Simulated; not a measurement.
# Li8F7, PBE: a self-consistent calculation at fixed positions

Program: an electronic-structure code (development build), plane waves with its own PAW datasets. The cell is a crystal's, with a point defect. It was generated, and needn't be a real material.

## Input

Lengths are in Å, energies in eV and positions fractional. Keys for the starting density, mixing and convergence are left out.

```yaml
crystal:
  lattice:
    - [0.0, 4.0563027, 4.0563027]
    - [4.0563027, 0.0, 4.0563027]
    - [4.0563027, 4.0563027, 0.0]
  atoms:
    - { symbol: Li, position: [0.0, 0.0, 0.0] }
    - { symbol: Li, position: [0.999332194, 0.999332194, 0.500667806], spin: 0.1667 }
    - { symbol: Li, position: [0.999332194, 0.500667806, 0.999332194], spin: 0.1667 }
    - { symbol: Li, position: [0.999332194, 0.500667806, 0.500667806], spin: 0.1667 }
    - { symbol: Li, position: [0.500667806, 0.999332194, 0.999332194], spin: 0.1667 }
    - { symbol: Li, position: [0.500667806, 0.999332194, 0.500667806], spin: 0.1667 }
    - { symbol: Li, position: [0.500667806, 0.500667806, 0.999332194], spin: 0.1667 }
    - { symbol: Li, position: [0.5, 0.5, 0.5] }
    - { symbol: F, position: [0.25, 0.25, 0.25] }
    - { symbol: F, position: [0.25, 0.25, 0.75] }
    - { symbol: F, position: [0.25, 0.75, 0.25] }
    - { symbol: F, position: [0.25, 0.75, 0.75] }
    - { symbol: F, position: [0.75, 0.25, 0.25] }
    - { symbol: F, position: [0.75, 0.25, 0.75] }
    - { symbol: F, position: [0.75, 0.75, 0.25] }
kpoints:
  mp_grid: { grid: [4, 4, 4], shift: [0.0, 0.0, 0.0] }
magnetization:
  spin_polarized: true
scf:
  occupations: { method: fermi_dirac, width: 0.0179 }
hamiltonian:
  pseudopotentials: { kind: paw }
  xc: pbe
basis:
  ecutwfc: 420
```

## Result

- Free energy: -7316.7987 eV per cell, -487.7866 eV per atom (its zero depends on the PAW datasets)
- Energy extrapolated to zero smearing: -7316.7987 eV per cell
- Valence electrons: 73
- k-points at the start of the run: 8
- Spin: collinear
- Total spin moment of the cell: about 1.0 μB

Electrons near each atom are the smooth valence density's integral over a sphere (radii in Å: Li 1.40, F 0.96). The spheres may overlap, only waves up to 11 Å⁻¹ are summed, and the values aren't ionic charges. The spin moments are the program's own, from other spheres that don't overlap.

| Atom | Electrons | Spin moment, μB |
|---|---|---|
| Li 1 | 3.52 | 0.00 |
| Li 2 | 3.36 | 0.02 |
| Li 3 | 3.36 | 0.02 |
| Li 4 | 3.36 | 0.02 |
| Li 5 | 3.36 | 0.02 |
| Li 6 | 3.36 | 0.02 |
| Li 7 | 3.36 | 0.02 |
| Li 8 | 3.52 | 0.00 |
| F 9 | 6.75 | 0.00 |
| F 10 | 6.75 | 0.02 |
| F 11 | 6.75 | 0.02 |
| F 12 | 6.75 | 0.02 |
| F 13 | 6.75 | 0.02 |
| F 14 | 6.75 | 0.02 |
| F 15 | 6.75 | 0.02 |

Long-wave Fourier components of the smooth valence density, as its integral over the cell times exp(-iG·r), in electrons:

| h k l | d, Å | Re | Im |
|---|---|---|---|
| 0 0 1 | 4.684 | 0.00 | -6.24 |
| 0 1 0 | 4.684 | 0.00 | -6.24 |
| 1 0 0 | 4.684 | 0.00 | -6.24 |
| 1 1 1 | 4.684 | 0.00 | 6.24 |
| 0 1 1 | 4.056 | 6.08 | 0.00 |
| 1 0 1 | 4.056 | 6.08 | 0.00 |
| 1 1 0 | 4.056 | 6.08 | 0.00 |
| 1 1 2 | 2.868 | -5.28 | 0.00 |
| 1 2 1 | 2.868 | -5.28 | 0.00 |
| 1 -1 0 | 2.868 | -5.28 | 0.00 |
| 2 1 1 | 2.868 | -5.28 | 0.00 |
| 0 1 -1 | 2.868 | -5.28 | 0.00 |
| 1 0 -1 | 2.868 | -5.28 | 0.00 |
| 0 1 2 | 2.446 | 0.00 | 4.79 |

This state isn't known to be the ground state.
